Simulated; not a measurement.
# NiP, a composed functional: a self-consistent calculation at fixed positions

Program: an electronic-structure code (development build), plane waves with its own PAW datasets. The cell is a known structure type with other elements put in, then strained and with its atoms displaced. It was generated, and needn't be a real material.

## Input

Lengths are in Å, energies in eV and positions fractional. Keys for the starting density, mixing and convergence are left out.

```yaml
crystal:
  lattice:
    - [0.0103, 2.492139, 2.510532]
    - [2.455511, 0.023547, 2.497285]
    - [2.463514, 2.486895, 0.015545]
  atoms:
    - { symbol: Ni, position: [0.95517, 0.000908, 0.045888] }
    - { symbol: P, position: [0.532925, 0.528035, 0.404768] }
kpoints:
  mp_grid: { grid: [6, 6, 6], shift: [0.5, 0.0, 0.5] }
magnetization:
  spin_polarized: false
scf:
  occupations: { method: gaussian, width: 0.1984 }
  lower_state_search: "off"
hamiltonian:
  pseudopotentials: { kind: paw }
  xc:
    exchange: { pbe: { weight: 1.0, kappa: 0.675, mu: 0.1411 } }
    correlation: lyp
basis:
  ecutwfc: 420
```

## Result

- Free energy: -6548.3814 eV per cell, -3274.1907 eV per atom (its zero depends on the PAW datasets)
- Energy extrapolated to zero smearing: -6548.3653 eV per cell
- Valence electrons: 23
- k-points at the start of the run: 108
- Spin: not polarised

Electrons near each atom are the smooth valence density's integral over a sphere (radii in Å: Ni 1.38, P 1.39). The spheres may overlap, only waves up to 11 Å⁻¹ are summed, and the values aren't ionic charges.

| Atom | Electrons |
|---|---|
| Ni 1 | 17.75 |
| P 2 | 4.55 |

Long-wave Fourier components of the smooth valence density, as its integral over the cell times exp(-iG·r), in electrons:

| h k l | d, Å | Re | Im |
|---|---|---|---|
| 1 1 1 | 2.878 | 11.8 | -0.53 |
| 1 0 0 | 2.862 | 11.2 | 4.07 |
| 0 0 1 | 2.854 | 11.4 | -4.74 |
| 0 1 0 | 2.842 | 11.7 | 0.21 |
| 1 1 0 | 2.496 | 12.8 | 3.00 |
| 1 0 1 | 2.478 | 13.1 | 0.27 |
| 0 1 1 | 2.454 | 12.5 | -3.18 |
| 2 1 1 | 1.769 | 9.07 | 2.49 |
| 1 2 1 | 1.751 | 9.29 | -0.17 |
| 1 1 2 | 1.750 | 8.85 | -2.74 |
| 1 0 -1 | 1.749 | 7.78 | 4.99 |
| 0 1 -1 | 1.748 | 8.90 | 2.57 |
| 1 -1 0 | 1.737 | 8.83 | 2.61 |
| 2 2 1 | 1.508 | 7.78 | 1.91 |

This state isn't known to be the ground state.
